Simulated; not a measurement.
# V4N4Se2Si2Zr2, r2SCAN: a self-consistent calculation at fixed positions

Program: an electronic-structure code (development build), plane waves with its own PAW datasets. The cell is a stack of two films. It was generated, and needn't be a real material.

## Input

Lengths are in Å, energies in eV and positions fractional. Keys for the starting density, mixing and convergence are left out.

```yaml
crystal:
  lattice:
    - [3.274169, -0.076264, -0.011672]
    - [0.076264, -3.399419, 0.018003]
    - [-0.061821, -0.095356, 17.860888]
  atoms:
    - { symbol: V, position: [0.934767, 0.465702, 0.047865] }
    - { symbol: V, position: [0.406226, 0.936045, 0.151352] }
    - { symbol: V, position: [0.900056, 0.462548, 0.248017] }
    - { symbol: V, position: [0.403248, 0.987864, 0.353565] }
    - { symbol: "N", position: [0.425539, 0.96745, 0.050176] }
    - { symbol: "N", position: [0.943242, 0.455363, 0.153248] }
    - { symbol: "N", position: [0.419883, 0.912526, 0.247249] }
    - { symbol: "N", position: [0.930958, 0.461951, 0.344965] }
    - { symbol: Se, position: [0.51484, 0.173429, 0.835457] }
    - { symbol: Se, position: [0.008664, 0.659046, 0.695525] }
    - { symbol: Si, position: [0.010784, 0.193801, 0.494397] }
    - { symbol: Si, position: [0.525534, 0.688292, 0.487014] }
    - { symbol: Zr, position: [0.488545, 0.194749, 0.637135] }
    - { symbol: Zr, position: [0.995968, 0.664769, 0.898241] }
kpoints:
  mp_grid: { grid: [6, 5, 1], shift: [0.5, 0.5, 0.5] }
magnetization:
  spin_polarized: false
scf:
  occupations: { method: fermi_dirac, width: 0.0106 }
  lower_state_search: "off"
hamiltonian:
  pseudopotentials: { kind: paw }
  xc: r2scan
basis:
  ecutwfc: 500
```

## Result

- Free energy: -33836.1147 eV per cell, -2416.8653 eV per atom (its zero depends on the PAW datasets)
- Energy extrapolated to zero smearing: -33836.1126 eV per cell
- Valence electrons: 136
- k-points at the start of the run: 15
- Spin: not polarised

Electrons near each atom are the smooth valence density's integral over a sphere (radii in Å: V 1.40, N 1.02, Se 1.40, Si 1.40, Zr 1.40). The spheres may overlap, only waves up to 11 Å⁻¹ are summed, and the values aren't ionic charges.

| Atom | Electrons |
|---|---|
| V 1 | 12.31 |
| V 2 | 13.34 |
| V 3 | 13.59 |
| V 4 | 12.24 |
| N 5 | 4.83 |
| N 6 | 5.17 |
| N 7 | 5.15 |
| N 8 | 4.94 |
| Se 9 | 15.39 |
| Se 10 | 15.46 |
| Si 11 | 3.67 |
| Si 12 | 3.72 |
| Zr 13 | 10.23 |
| Zr 14 | 10.22 |

Long-wave Fourier components of the smooth valence density, as its integral over the cell times exp(-iG·r), in electrons:

| h k l | d, Å | Re | Im |
|---|---|---|---|
| 0 0 1 | 17.860 | 13.7 | -7.92 |
| 0 0 2 | 8.930 | -24.3 | -5.77 |
| 0 0 3 | 5.953 | 5.89 | 0.17 |
| 0 0 4 | 4.465 | -18.9 | -1.87 |
| 0 0 5 | 3.572 | -11.2 | -20.5 |
| 0 1 0 | 3.397 | -2.87 | -0.08 |
| 0 1 1 | 3.343 | -2.39 | -2.02 |
| 0 1 -1 | 3.330 | -7.19 | 2.89 |
| 1 0 0 | 3.272 | 1.11 | -1.58 |
| 1 0 -1 | 3.222 | 6.16 | 2.05 |
| 1 0 1 | 3.214 | 2.57 | 3.81 |
| 0 1 2 | 3.186 | 5.37 | 5.20 |
| 0 1 -2 | 3.163 | -5.78 | -8.41 |
| 1 0 -2 | 3.079 | 2.20 | 8.13 |

This state isn't known to be the ground state.
